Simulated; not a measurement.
# AsZr, a composed functional: a self-consistent calculation at fixed positions

Program: an electronic-structure code (development build), plane waves with its own PAW datasets. The cell is a known structure type with other elements put in, at an estimated volume. It was generated, and needn't be a real material.

## Input

Lengths are in Å, energies in eV and positions fractional. Keys for the starting density, mixing and convergence are left out.

```yaml
crystal:
  lattice:
    - [0.0, 2.714873, 2.714873]
    - [2.714873, 0.0, 2.714873]
    - [2.714873, 2.714873, 0.0]
  atoms:
    - { symbol: As, position: [0.5, 0.5, 0.5] }
    - { symbol: Zr, position: [0.0, 0.0, 0.0] }
kpoints:
  mp_grid: { grid: [6, 6, 6], shift: [0.0, 0.0, 0.0] }
magnetization:
  spin_polarized: false
scf:
  occupations: { method: tetrahedron }
  lower_state_search: "off"
hamiltonian:
  pseudopotentials: { kind: paw }
  xc: { exchange: r2scan, correlation: pbesol }
basis:
  ecutwfc: 500
```

## Result

- Free energy: -9074.8823 eV per cell, -4537.4412 eV per atom (its zero depends on the PAW datasets)
- Valence electrons: 27
- k-points at the start of the run: 16
- Spin: not polarised

Electrons near each atom are the smooth valence density's integral over a sphere (radii in Å: As 1.40, Zr 1.40). The spheres may overlap, only waves up to 11 Å⁻¹ are summed, and the values aren't ionic charges.

| Atom | Electrons |
|---|---|
| As 1 | 14.53 |
| Zr 2 | 10.02 |

Long-wave Fourier components of the smooth valence density, as the integral over the cell of the density times exp(-iG·r), in electrons:

| h k l | d, Å | Re | Im |
|---|---|---|---|
| 0 0 1 | 3.135 | -4.28 | 0.00 |
| 0 1 0 | 3.135 | -4.28 | 0.00 |
| 1 0 0 | 3.135 | -4.28 | 0.00 |
| 1 1 1 | 3.135 | -4.28 | 0.00 |
| 0 1 1 | 2.715 | 14.6 | 0.00 |
| 1 0 1 | 2.715 | 14.6 | 0.00 |
| 1 1 0 | 2.715 | 14.6 | 0.00 |
| 0 1 -1 | 1.920 | 9.70 | 0.00 |
| 1 0 -1 | 1.920 | 9.70 | 0.00 |
| 1 1 2 | 1.920 | 9.70 | 0.00 |
| 1 2 1 | 1.920 | 9.70 | 0.00 |
| 1 -1 0 | 1.920 | 9.70 | 0.00 |
| 2 1 1 | 1.920 | 9.70 | 0.00 |
| 1 2 2 | 1.637 | -3.68 | 0.00 |

This state isn't known to be the ground state.
